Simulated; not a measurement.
# C4B4Zr2, a composed functional: a self-consistent calculation at fixed positions

Program: an electronic-structure code (development build), plane waves with its own PAW datasets. The cell is a known structure type with other elements put in, at an estimated volume. It was generated, and needn't be a real material.

## Input

Lengths are in Å, energies in eV and positions fractional. Keys for the starting density, mixing and convergence are left out.

```yaml
crystal:
  lattice:
    - [4.904724, 0.0, 0.0]
    - [0.0, 4.904724, 0.0]
    - [0.0, 0.0, 3.43214]
  atoms:
    - { symbol: C, position: [0.161, 0.661, 0.5] }
    - { symbol: C, position: [0.339, 0.161, 0.5] }
    - { symbol: C, position: [0.839, 0.339, 0.5] }
    - { symbol: C, position: [0.661, 0.839, 0.5] }
    - { symbol: B, position: [0.361, 0.861, 0.5] }
    - { symbol: B, position: [0.139, 0.361, 0.5] }
    - { symbol: B, position: [0.639, 0.139, 0.5] }
    - { symbol: B, position: [0.861, 0.639, 0.5] }
    - { symbol: Zr, position: [0.0, 0.0, 0.0] }
    - { symbol: Zr, position: [0.5, 0.5, 0.0] }
kpoints:
  mp_grid: { grid: [2, 2, 3], shift: [0, 0, 0] }
magnetization:
  spin_polarized: false
scf:
  occupations: { method: gaussian, width: 0.0338 }
hamiltonian:
  pseudopotentials: { kind: paw }
  xc: { exchange: pbesol, correlation: pbesol, exx: { coeff: 0.349 } }
basis:
  ecutwfc: 420
```

## Result

The hybrid ran on the mesh above. Its free energy and density were then corrected to a 4×4×5 mesh, by adding the change that a PBEsol run showed between the two meshes.

- Free energy: -9918.4505 eV per cell, -991.8450 eV per atom (its zero depends on the PAW datasets)
- Valence electrons: 52
- k-points at the start of the run: 6
- Spin: not polarised

Electrons near each atom are the smooth valence density's integral over a sphere (radii in Å: C 1.06, B 1.15, Zr 1.40). The spheres may overlap, only waves up to 11 Å⁻¹ are summed, and the values aren't ionic charges.

| Atom | Electrons |
|---|---|
| C 1 | 4.83 |
| C 2 | 4.83 |
| C 3 | 4.83 |
| C 4 | 4.83 |
| B 5 | 4.73 |
| B 6 | 4.73 |
| B 7 | 4.73 |
| B 8 | 4.73 |
| Zr 9 | 10.18 |
| Zr 10 | 10.18 |

Long-wave Fourier components of the smooth valence density, as its integral over the cell times exp(-iG·r), in electrons:

| h k l | d, Å | Re | Im |
|---|---|---|---|
| 1 1 0 | 3.468 | 7.70 | 0.00 |
| 1 -1 0 | 3.468 | 7.70 | 0.00 |
| 0 0 1 | 3.432 | -4.13 | 0.00 |
| 0 2 0 | 2.452 | 4.67 | 0.00 |
| 2 0 0 | 2.452 | 4.67 | 0.00 |
| 1 1 1 | 2.439 | 12.6 | 0.00 |
| 1 1 -1 | 2.439 | 12.6 | 0.00 |
| 1 -1 1 | 2.439 | 12.6 | 0.00 |
| 1 -1 -1 | 2.439 | 12.6 | 0.00 |
| 1 2 0 | 2.193 | -2.53 | 0.00 |
| 1 -2 0 | 2.193 | 2.53 | 0.00 |
| 2 1 0 | 2.193 | 2.53 | 0.00 |
| 2 -1 0 | 2.193 | -2.53 | 0.00 |
| 0 2 1 | 1.995 | 9.09 | 0.00 |

This state isn't known to be the ground state.
